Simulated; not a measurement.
# P6Cs2Cu, r2SCAN: a self-consistent calculation at fixed positions

Program: an electronic-structure code (development build), plane waves with its own PAW datasets. The cell is a known structure type with other elements put in, at an estimated volume. It was generated, and needn't be a real material.

## Input

Lengths are in Å, energies in eV and positions fractional. Keys for the starting density, mixing and convergence are left out.

```yaml
crystal:
  lattice:
    - [-3.338226, 3.338226, 4.717752]
    - [3.338226, -3.338226, 4.717752]
    - [3.338226, 3.338226, -4.717752]
  atoms:
    - { symbol: P, position: [0.199, 0.199, 0.0] }
    - { symbol: P, position: [0.801, 0.801, 0.0] }
    - { symbol: P, position: [0.197, 0.197, 0.394] }
    - { symbol: P, position: [0.197, 0.803, 0.0] }
    - { symbol: P, position: [0.803, 0.803, 0.606] }
    - { symbol: P, position: [0.803, 0.197, 0.0] }
    - { symbol: Cs, position: [0.75, 0.25, 0.5] }
    - { symbol: Cs, position: [0.25, 0.75, 0.5] }
    - { symbol: Cu, position: [0.0, 0.0, 0.0] }
kpoints:
  mp_grid: { grid: [4, 4, 4], shift: [0.0, 0.0, 0.0] }
magnetization:
  spin_polarized: false
scf:
  occupations: { method: gaussian, width: 0.1882 }
  lower_state_search: "off"
hamiltonian:
  pseudopotentials: { kind: paw }
  xc: r2scan
basis:
  ecutwfc: 500
```

## Result

- Free energy: -22545.3968 eV per cell, -2505.0441 eV per atom (its zero depends on the PAW datasets)
- Energy extrapolated to zero smearing: -22545.3714 eV per cell
- Valence electrons: 67
- k-points at the start of the run: 13
- Spin: not polarised

Electrons near each atom are the smooth valence density's integral over a sphere (radii in Å: P 1.39, Cs 1.40, Cu 1.40). The spheres may overlap, only waves up to 11 Å⁻¹ are summed, and the values aren't ionic charges.

| Atom | Electrons |
|---|---|
| P 1 | 5.02 |
| P 2 | 5.02 |
| P 3 | 5.10 |
| P 4 | 5.10 |
| P 5 | 5.10 |
| P 6 | 5.10 |
| Cs 7 | 6.76 |
| Cs 8 | 6.76 |
| Cu 9 | 22.17 |

Long-wave Fourier components of the smooth valence density, as its integral over the cell times exp(-iG·r), in electrons:

| h k l | d, Å | Re | Im |
|---|---|---|---|
| 0 1 0 | 5.450 | 24.3 | 0.00 |
| 0 1 -1 | 5.450 | 24.3 | 0.00 |
| 1 0 0 | 5.450 | 24.3 | 0.00 |
| 1 0 -1 | 5.450 | 24.3 | 0.00 |
| 0 0 1 | 4.721 | 13.6 | 0.00 |
| 1 -1 0 | 4.721 | 13.6 | 0.00 |
| 1 1 -1 | 4.718 | 13.5 | 0.00 |
| 1 -1 1 | 3.338 | 19.8 | 0.00 |
| 1 -1 -1 | 3.338 | 19.8 | 0.00 |
| 0 2 -1 | 3.337 | 19.8 | 0.00 |
| 1 1 0 | 3.337 | 19.8 | 0.00 |
| 1 1 -2 | 3.337 | 19.8 | 0.00 |
| 2 0 -1 | 3.337 | 19.8 | 0.00 |
| 0 1 1 | 2.847 | 13.5 | 0.00 |

This state isn't known to be the ground state.
